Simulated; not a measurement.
# SeCs2As6, a composed functional: a self-consistent calculation at fixed positions

Program: an electronic-structure code (development build), plane waves with its own PAW datasets. The cell is a known structure type with other elements put in, at an estimated volume, with no exact symmetry. It was generated, and needn't be a real material.

## Input

Lengths are in Å, energies in eV and positions fractional. Keys for the starting density, mixing and convergence are left out.

```yaml
crystal:
  lattice:
    - [-0.00727663, 4.87376418, 4.85691633]
    - [4.88409794, 0.00140951, 4.84823019]
    - [4.92139328, 4.90237238, -0.03588583]
  atoms:
    - { symbol: Se, position: [0.006136, 0.993017, 0.995601] }
    - { symbol: Cs, position: [0.242078, 0.265722, 0.227945] }
    - { symbol: Cs, position: [0.751472, 0.755221, 0.739508] }
    - { symbol: As, position: [0.784639, 0.217552, 0.250008] }
    - { symbol: As, position: [0.225403, 0.754995, 0.24407] }
    - { symbol: As, position: [0.243223, 0.758193, 0.762033] }
    - { symbol: As, position: [0.761333, 0.250405, 0.769235] }
    - { symbol: As, position: [0.214274, 0.217334, 0.781] }
    - { symbol: As, position: [0.760206, 0.762828, 0.246508] }
kpoints:
  mp_grid: { grid: [3, 3, 3], shift: [0.0, 0.5, 0.0] }
magnetization:
  spin_polarized: false
scf:
  occupations: { method: methfessel_paxton, width: 0.1036 }
  lower_state_search: "off"
hamiltonian:
  pseudopotentials: { kind: paw }
  xc: { exchange: pbe, correlation: lyp }
basis:
  ecutwfc: 420
```

## Result

- Free energy: -45928.1612 eV per cell, -5103.1290 eV per atom (its zero depends on the PAW datasets)
- Energy extrapolated to zero smearing: -45928.1612 eV per cell
- Valence electrons: 124
- k-points at the start of the run: 14
- Spin: not polarised

Electrons near each atom are the smooth valence density's integral over a sphere (radii in Å: Se 1.40, Cs 1.40, As 1.40). The spheres may overlap, only waves up to 11 Å⁻¹ are summed, and the values aren't ionic charges.

| Atom | Electrons |
|---|---|
| Se 1 | 16.14 |
| Cs 2 | 6.77 |
| Cs 3 | 6.77 |
| As 4 | 13.91 |
| As 5 | 13.97 |
| As 6 | 13.97 |
| As 7 | 13.94 |
| As 8 | 14.20 |
| As 9 | 13.93 |

Long-wave Fourier components of the smooth valence density, as its integral over the cell times exp(-iG·r), in electrons:

| h k l | d, Å | Re | Im |
|---|---|---|---|
| 0 0 1 | 5.683 | 20.4 | 0.07 |
| 1 0 0 | 5.639 | 24.5 | -0.39 |
| 1 1 1 | 5.628 | 23.8 | 0.61 |
| 0 1 0 | 5.626 | 21.0 | 1.15 |
| 0 1 1 | 4.906 | 27.4 | -2.52 |
| 1 0 1 | 4.887 | 27.4 | -4.85 |
| 1 1 0 | 4.870 | 28.3 | -2.53 |
| 1 1 2 | 3.473 | -1.78 | 4.42 |
| 1 0 -1 | 3.472 | -1.28 | -2.04 |
| 0 1 -1 | 3.459 | -1.79 | -2.30 |
| 1 -1 0 | 3.452 | -1.41 | 2.25 |
| 1 2 1 | 3.441 | -1.29 | -2.94 |
| 2 1 1 | 3.440 | -0.60 | -5.79 |
| 0 1 2 | 2.969 | 10.8 | 0.57 |

This state isn't known to be the ground state.
